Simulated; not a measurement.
# Co2Be4S8, r2SCAN: a self-consistent calculation at fixed positions

Program: an electronic-structure code (development build), plane waves with its own PAW datasets. The cell is a known structure type with other elements put in, at an estimated volume. It was generated, and needn't be a real material.

## Input

Lengths are in Å, energies in eV and positions fractional. Keys for the starting density, mixing and convergence are left out.

```yaml
crystal:
  lattice:
    - [0.0, 4.790411, 4.790411]
    - [4.790411, 0.0, 4.790411]
    - [4.790411, 4.790411, 0.0]
  atoms:
    - { symbol: Co, position: [0.0, 0.0, 0.0] }
    - { symbol: Co, position: [0.25, 0.25, 0.25] }
    - { symbol: Be, position: [0.625, 0.625, 0.625] }
    - { symbol: Be, position: [0.125, 0.625, 0.625] }
    - { symbol: Be, position: [0.625, 0.625, 0.125] }
    - { symbol: Be, position: [0.625, 0.125, 0.625] }
    - { symbol: S, position: [0.3821, 0.3821, 0.3821] }
    - { symbol: S, position: [0.3963, 0.8679, 0.8679] }
    - { symbol: S, position: [0.3821, 0.3821, 0.8537] }
    - { symbol: S, position: [0.8679, 0.3963, 0.8679] }
    - { symbol: S, position: [0.8537, 0.3821, 0.3821] }
    - { symbol: S, position: [0.8679, 0.8679, 0.8679] }
    - { symbol: S, position: [0.3821, 0.8537, 0.3821] }
    - { symbol: S, position: [0.8679, 0.8679, 0.3963] }
kpoints:
  mp_grid: { grid: [3, 3, 3], shift: [0.0, 0.0, 0.0] }
magnetization:
  spin_polarized: false
scf:
  occupations: { method: fermi_dirac }
  lower_state_search: "off"
hamiltonian:
  pseudopotentials: { kind: paw }
  xc: r2scan
total_charge: -1
basis:
  ecutwfc: 500
```

## Result

- Free energy: -17880.6589 eV per cell, -1277.1899 eV per atom (its zero depends on the PAW datasets)
- Energy extrapolated to zero smearing: -17880.5042 eV per cell
- Valence electrons: 91
- k-points at the start of the run: 4
- Spin: not polarised

Electrons near each atom are the smooth valence density's integral over a sphere (radii in Å: Co 1.39, Be 1.31, S 1.32). The spheres may overlap, only waves up to 11 Å⁻¹ are summed, and the values aren't ionic charges.

| Atom | Electrons |
|---|---|
| Co 1 | 17.01 |
| Co 2 | 17.01 |
| Be 3 | 1.90 |
| Be 4 | 1.90 |
| Be 5 | 1.90 |
| Be 6 | 1.90 |
| S 7 | 5.43 |
| S 8 | 5.43 |
| S 9 | 5.43 |
| S 10 | 5.43 |
| S 11 | 5.43 |
| S 12 | 5.43 |
| S 13 | 5.43 |
| S 14 | 5.43 |

Long-wave Fourier components of the smooth valence density, as its integral over the cell times exp(-iG·r), in electrons:

| h k l | d, Å | Re | Im |
|---|---|---|---|
| 0 0 1 | 5.532 | 11.7 | -11.7 |
| 0 1 0 | 5.532 | 11.7 | -11.7 |
| 1 0 0 | 5.532 | 11.7 | -11.7 |
| 1 1 1 | 5.532 | 11.7 | 11.7 |
| 0 1 -1 | 3.387 | 26.6 | 0.00 |
| 1 0 -1 | 3.387 | 26.6 | 0.00 |
| 1 1 2 | 3.387 | 26.6 | 0.00 |
| 1 2 1 | 3.387 | 26.6 | 0.00 |
| 1 -1 0 | 3.387 | 26.6 | 0.00 |
| 2 1 1 | 3.387 | 26.6 | 0.00 |
| 0 1 2 | 2.889 | 12.6 | 12.6 |
| 0 2 1 | 2.889 | 12.6 | 12.6 |
| 1 0 2 | 2.889 | 12.6 | 12.6 |
| 1 1 -1 | 2.889 | 12.6 | -12.6 |

This state isn't known to be the ground state.
